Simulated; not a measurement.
# As2Rh2La2, PBE: a self-consistent calculation at fixed positions

Program: an electronic-structure code (development build), plane waves with its own PAW datasets. The cell is strained, with displaced atoms. It was generated, and needn't be a real material.

## Input

Lengths are in Å, energies in eV and positions fractional. Keys for the starting density, mixing and convergence are left out.

```yaml
crystal:
  lattice:
    - [-0.002313, 4.069976, -0.00272]
    - [4.075018, -0.002313, -0.002666]
    - [2.041113, 2.038687, -7.275359]
  atoms:
    - { symbol: As, position: [0.986936, 0.027166, 0.030508] }
    - { symbol: As, position: [0.73971, 0.249213, 0.488877] }
    - { symbol: Rh, position: [0.200265, 0.155963, 0.695782] }
    - { symbol: Rh, position: [0.008996, 0.475546, 0.120973] }
    - { symbol: La, position: [0.56541, 0.614457, 0.844356] }
    - { symbol: La, position: [0.359992, 0.809675, 0.381617] }
kpoints:
  mp_grid: { grid: [5, 5, 3], shift: [0.0, 0.5, 0.0] }
magnetization:
  spin_polarized: false
scf:
  occupations: { method: cold, width: 0.1903 }
  lower_state_search: "off"
hamiltonian:
  pseudopotentials: { kind: paw }
  xc: pbe
basis:
  ecutwfc: 420
```

## Result

- Free energy: -35022.4994 eV per cell, -5837.0832 eV per atom (its zero depends on the PAW datasets)
- Energy extrapolated to zero smearing: -35022.5002 eV per cell
- Valence electrons: 86
- k-points at the start of the run: 38
- Spin: not polarised

Electrons near each atom are the smooth valence density's integral over a sphere (radii in Å: As 1.40, Rh 1.40, La 1.40). The spheres may overlap, only waves up to 11 Å⁻¹ are summed, and the values aren't ionic charges.

| Atom | Electrons |
|---|---|
| As 1 | 15.00 |
| As 2 | 14.46 |
| Rh 3 | 16.57 |
| Rh 4 | 16.91 |
| La 5 | 8.43 |
| La 6 | 8.35 |

Long-wave Fourier components of the smooth valence density, as its integral over the cell times exp(-iG·r), in electrons:

| h k l | d, Å | Re | Im |
|---|---|---|---|
| 0 0 1 | 7.273 | 4.28 | 1.75 |
| 0 1 1 | 3.925 | 3.54 | 18.3 |
| 0 1 0 | 3.923 | 3.72 | -17.0 |
| 1 0 1 | 3.921 | 27.0 | -11.8 |
| 1 0 0 | 3.918 | 18.5 | -2.55 |
| 0 0 2 | 3.636 | 11.2 | -12.4 |
| 0 1 2 | 3.122 | -7.94 | -3.68 |
| 1 0 2 | 3.119 | 1.39 | -5.23 |
| 0 1 -1 | 3.118 | -9.94 | 1.38 |
| 1 0 -1 | 3.115 | 10.7 | 4.68 |
| 1 -1 0 | 2.881 | -0.45 | 3.45 |
| 1 1 1 | 2.878 | 1.52 | -0.44 |
| 1 -1 1 | 2.679 | 16.2 | 23.9 |
| 1 -1 -1 | 2.679 | 7.87 | -13.8 |

This state isn't known to be the ground state.
